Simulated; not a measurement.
# Sr4Mg4Sb6, PBEsol: a self-consistent calculation at fixed positions

Program: an electronic-structure code (development build), plane waves with its own PAW datasets. The cell is a known structure type with other elements put in, at an estimated volume. It was generated, and needn't be a real material.

## Input

Lengths are in Å, energies in eV and positions fractional. Keys for the starting density, mixing and convergence are left out.

```yaml
crystal:
  lattice:
    - [0.0, 4.552187, 0.0]
    - [8.630778, -2.276094, 0.0]
    - [-1.100259, 2.276094, -10.262438]
  atoms:
    - { symbol: Sr, position: [0.26694, 0.86979, 0.33591] }
    - { symbol: Sr, position: [0.73306, 0.13021, 0.66409] }
    - { symbol: Sr, position: [0.39248, 0.73675, 0.95179] }
    - { symbol: Sr, position: [0.60752, 0.26325, 0.04821] }
    - { symbol: Mg, position: [0.03802, 0.76172, 0.68568] }
    - { symbol: Mg, position: [0.96198, 0.23828, 0.31432] }
    - { symbol: Mg, position: [0.4113, 0.4737, 0.6511] }
    - { symbol: Mg, position: [0.5887, 0.5263, 0.3489] }
    - { symbol: Sb, position: [0.07517, 0.02567, 0.87533] }
    - { symbol: Sb, position: [0.92483, 0.97433, 0.12467] }
    - { symbol: Sb, position: [0.15194, 0.50662, 0.20274] }
    - { symbol: Sb, position: [0.84806, 0.49338, 0.79726] }
    - { symbol: Sb, position: [0.3892, 0.23654, 0.45814] }
    - { symbol: Sb, position: [0.6108, 0.76346, 0.54186] }
kpoints:
  mp_grid: { grid: [4, 2, 2], shift: [0.5, 0.0, 0.0] }
magnetization:
  spin_polarized: false
scf:
  occupations: { method: methfessel_paxton, width: 0.0252 }
  lower_state_search: "off"
hamiltonian:
  pseudopotentials: { kind: paw }
  xc: pbesol
basis:
  ecutwfc: 420
```

## Result

- Free energy: -60076.3145 eV per cell, -4291.1653 eV per atom (its zero depends on the PAW datasets)
- Energy extrapolated to zero smearing: -60076.3145 eV per cell
- Valence electrons: 170
- k-points at the start of the run: 8
- Spin: not polarised

Electrons near each atom are the smooth valence density's integral over a sphere (radii in Å: Sr 1.40, Mg 1.40, Sb 1.40). The spheres may overlap, only waves up to 11 Å⁻¹ are summed, and the values aren't ionic charges.

| Atom | Electrons |
|---|---|
| Sr 1 | 8.06 |
| Sr 2 | 8.06 |
| Sr 3 | 8.02 |
| Sr 4 | 8.02 |
| Mg 5 | 9.08 |
| Mg 6 | 9.08 |
| Mg 7 | 9.07 |
| Mg 8 | 9.07 |
| Sb 9 | 13.28 |
| Sb 10 | 13.28 |
| Sb 11 | 13.34 |
| Sb 12 | 13.34 |
| Sb 13 | 13.38 |
| Sb 14 | 13.38 |

Long-wave Fourier components of the smooth valence density, as its integral over the cell times exp(-iG·r), in electrons:

| h k l | d, Å | Re | Im |
|---|---|---|---|
| 0 0 1 | 10.262 | -9.58 | 0.00 |
| 0 1 0 | 8.582 | -4.66 | 0.00 |
| 0 1 -1 | 6.958 | 23.2 | 0.00 |
| 0 1 1 | 6.263 | -0.16 | 0.00 |
| 0 0 2 | 5.131 | -11.4 | 0.00 |
| 0 1 -2 | 4.627 | 11.3 | 0.00 |
| 1 0 0 | 4.327 | 6.47 | 0.00 |
| 1 -1 1 | 4.327 | 6.47 | 0.00 |
| 0 2 0 | 4.291 | 7.59 | 0.00 |
| 1 0 1 | 4.278 | 15.5 | 0.00 |
| 1 -1 0 | 4.278 | 15.5 | 0.00 |
| 0 1 2 | 4.211 | 29.0 | 0.00 |
| 0 2 -1 | 4.118 | 21.6 | 0.00 |
| 0 2 1 | 3.817 | 34.2 | 0.00 |

This state isn't known to be the ground state.
